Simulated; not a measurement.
# Ca2H2Si2, ωPBEh: a self-consistent calculation at fixed positions

Program: an electronic-structure code (development build), plane waves with its own PAW datasets. The cell is a known structure type with other elements put in, at an estimated volume. It was generated, and needn't be a real material.

## Input

Lengths are in Å, energies in eV and positions fractional. Keys for the starting density, mixing and convergence are left out.

```yaml
crystal:
  lattice:
    - [3.529468, 0.0, 0.0]
    - [0.0, 3.529468, 0.0]
    - [0.0, 0.0, 7.23733]
  atoms:
    - { symbol: Ca, position: [0.0, 0.5, 0.14] }
    - { symbol: Ca, position: [0.5, 0.0, 0.86] }
    - { symbol: H, position: [0.0, 0.0, 0.0] }
    - { symbol: H, position: [0.5, 0.5, 0.0] }
    - { symbol: Si, position: [0.0, 0.5, 0.67] }
    - { symbol: Si, position: [0.5, 0.0, 0.33] }
kpoints:
  mp_grid: { grid: [3, 3, 2], shift: [0, 0, 0] }
magnetization:
  spin_polarized: false
scf:
  occupations: { method: fermi_dirac }
hamiltonian:
  pseudopotentials: { kind: paw }
  xc: wpbeh
basis:
  ecutwfc: 420
```

## Result

The hybrid ran on the mesh above. Its free energy and density were then corrected to a 5×5×3 mesh, by adding the change that a PBE run showed between the two meshes.

- Free energy: -4940.2718 eV per cell, -823.3786 eV per atom (its zero depends on the PAW datasets)
- Valence electrons: 30
- k-points at the start of the run: 6
- Spin: not polarised

Electrons near each atom are the smooth valence density's integral over a sphere (radii in Å: Ca 1.40, H 0.66, Si 1.40). The spheres may overlap, only waves up to 11 Å⁻¹ are summed, and the values aren't ionic charges.

| Atom | Electrons |
|---|---|
| Ca 1 | 8.85 |
| Ca 2 | 8.85 |
| H 3 | 0.76 |
| H 4 | 0.76 |
| Si 5 | 2.89 |
| Si 6 | 2.89 |

Long-wave Fourier components of the smooth valence density, as its integral over the cell times exp(-iG·r), in electrons:

| h k l | d, Å | Re | Im |
|---|---|---|---|
| 0 0 1 | 7.237 | 10.1 | 0.00 |
| 0 0 2 | 3.619 | -2.57 | 0.00 |
| 0 1 1 | 3.172 | 0.00 | 7.07 |
| 0 1 -1 | 3.172 | 0.00 | -7.07 |
| 1 0 1 | 3.172 | 0.00 | -7.07 |
| 1 0 -1 | 3.172 | 0.00 | 7.07 |
| 0 1 2 | 2.527 | 0.00 | 10.2 |
| 0 1 -2 | 2.527 | 0.00 | -10.2 |
| 1 0 2 | 2.527 | 0.00 | -10.2 |
| 1 0 -2 | 2.527 | 0.00 | 10.2 |
| 1 1 0 | 2.496 | -8.80 | 0.00 |
| 1 -1 0 | 2.496 | -8.80 | 0.00 |
| 0 0 3 | 2.412 | -5.82 | 0.00 |
| 1 1 1 | 2.359 | -4.20 | 0.00 |

This state isn't known to be the ground state.
